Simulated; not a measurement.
# Ba2ZnN2, PBE: a self-consistent calculation at fixed positions

Program: an electronic-structure code (development build), plane waves with its own PAW datasets. The cell is strained, with displaced atoms. It was generated, and needn't be a real material.

## Input

Lengths are in Å, energies in eV and positions fractional. Keys for the starting density, mixing and convergence are left out.

```yaml
crystal:
  lattice:
    - [-0.035377, 4.264871, -0.046848]
    - [4.117693, -0.035377, -0.009203]
    - [2.055627, 2.188399, -6.597497]
  atoms:
    - { symbol: Ba, position: [0.355889, 0.323616, 0.307281] }
    - { symbol: Ba, position: [0.66028, 0.64741, 0.683814] }
    - { symbol: Zn, position: [0.018177, 0.97381, 0.004444] }
    - { symbol: "N", position: [0.160026, 0.155269, 0.695644] }
    - { symbol: "N", position: [0.850947, 0.848485, 0.274273] }
kpoints:
  mp_grid: { grid: [5, 5, 3], shift: [0.0, 0.0, 0.5] }
magnetization:
  spin_polarized: false
scf:
  occupations: { method: cold, width: 0.0442 }
  lower_state_search: "off"
hamiltonian:
  pseudopotentials: { kind: paw }
  xc: pbe
basis:
  ecutwfc: 420
```

## Result

- Free energy: -15988.1206 eV per cell, -3197.6241 eV per atom (its zero depends on the PAW datasets)
- Energy extrapolated to zero smearing: -15988.1206 eV per cell
- Valence electrons: 42
- k-points at the start of the run: 38
- Spin: not polarised

Electrons near each atom are the smooth valence density's integral over a sphere (radii in Å: Ba 1.40, Zn 1.40, N 1.02). The spheres may overlap, only waves up to 11 Å⁻¹ are summed, and the values aren't ionic charges.

| Atom | Electrons |
|---|---|
| Ba 1 | 7.42 |
| Ba 2 | 7.40 |
| Zn 3 | 11.81 |
| N 4 | 4.63 |
| N 5 | 4.76 |

Long-wave Fourier components of the smooth valence density, as its integral over the cell times exp(-iG·r), in electrons:

| h k l | d, Å | Re | Im |
|---|---|---|---|
| 0 0 1 | 6.568 | 2.70 | -0.68 |
| 1 0 1 | 4.082 | 9.53 | -0.88 |
| 1 0 0 | 4.029 | 8.33 | -0.97 |
| 0 1 1 | 3.934 | 8.98 | 1.06 |
| 0 1 0 | 3.924 | 8.85 | 1.00 |
| 0 0 2 | 3.284 | -3.81 | -2.13 |
| 1 0 2 | 3.089 | 9.23 | -2.39 |
| 1 0 -1 | 3.021 | 8.62 | -0.41 |
| 0 1 2 | 3.007 | 8.85 | 0.79 |
| 0 1 -1 | 2.993 | 8.50 | 2.72 |
| 1 -1 0 | 2.987 | 21.7 | -3.42 |
| 1 1 1 | 2.937 | 21.6 | 0.96 |
| 1 -1 1 | 2.732 | 3.55 | -2.24 |
| 1 -1 -1 | 2.707 | 4.25 | -1.43 |

This state isn't known to be the ground state.
